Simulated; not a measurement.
# Au5CeAlSb, PBE: a self-consistent calculation at fixed positions

Program: an electronic-structure code (development build), plane waves with its own PAW datasets. The cell is a stack of two films. It was generated, and needn't be a real material.

## Input

Lengths are in Å, energies in eV and positions fractional. Keys for the starting density, mixing and convergence are left out.

```yaml
crystal:
  lattice:
    - [4.426746, -0.00869, -0.01287]
    - [-0.009949, 5.015421, 0.009309]
    - [-0.025375, 0.01603, 8.748331]
  atoms:
    - { symbol: Au, position: [0.372214, 0.544815, 0.116505] }
    - { symbol: Au, position: [0.384376, 0.038918, 0.302162] }
    - { symbol: Ce, position: [0.380405, 0.538436, 0.540648] }
    - { symbol: Au, position: [0.82029, 0.826978, 0.236658] }
    - { symbol: Au, position: [0.843106, 0.996482, 0.568541] }
    - { symbol: Au, position: [0.816205, 0.329967, 0.199144] }
    - { symbol: Al, position: [0.657809, 0.75092, 0.78086] }
    - { symbol: Sb, position: [0.141455, 0.851911, 0.930136] }
kpoints:
  mp_grid: { grid: [4, 4, 2], shift: [0.5, 0.5, 0.0] }
magnetization:
  spin_polarized: false
scf:
  occupations: { method: fermi_dirac, width: 0.1155 }
  lower_state_search: "off"
hamiltonian:
  pseudopotentials: { kind: paw }
  xc: pbe
basis:
  ecutwfc: 420
```

## Result

- Free energy: -79340.9459 eV per cell, -9917.6182 eV per atom (its zero depends on the PAW datasets)
- Energy extrapolated to zero smearing: -79340.7049 eV per cell
- Valence electrons: 125
- k-points at the start of the run: 16
- Spin: not polarised

Electrons near each atom are the smooth valence density's integral over a sphere (radii in Å: Au 1.40, Ce 1.40, Al 1.40, Sb 1.40). The spheres may overlap, only waves up to 11 Å⁻¹ are summed, and the values aren't ionic charges.

| Atom | Electrons |
|---|---|
| Au 1 | 18.19 |
| Au 2 | 18.16 |
| Ce 3 | 9.30 |
| Au 4 | 18.32 |
| Au 5 | 17.86 |
| Au 6 | 18.23 |
| Al 7 | 2.37 |
| Sb 8 | 13.26 |

Long-wave Fourier components of the smooth valence density, as its integral over the cell times exp(-iG·r), in electrons:

| h k l | d, Å | Re | Im |
|---|---|---|---|
| 0 0 1 | 8.748 | 1.35 | -45.1 |
| 0 1 0 | 5.015 | 15.1 | 14.4 |
| 1 0 0 | 4.427 | 0.14 | 6.44 |
| 0 0 2 | 4.374 | -14.9 | -22.8 |
| 0 1 1 | 4.358 | -23.4 | 10.8 |
| 0 1 -1 | 4.344 | -11.9 | 4.49 |
| 1 0 -1 | 3.959 | -6.11 | -22.8 |
| 1 0 1 | 3.941 | 10.1 | -3.80 |
| 1 -1 0 | 3.325 | 7.19 | 6.19 |
| 1 1 0 | 3.312 | 20.2 | 13.7 |
| 0 1 2 | 3.303 | -8.99 | 25.6 |
| 0 1 -2 | 3.291 | 0.09 | -13.3 |
| 1 0 -2 | 3.120 | -13.7 | -15.8 |
| 1 -1 -1 | 3.115 | -2.63 | -15.2 |

This state isn't known to be the ground state.
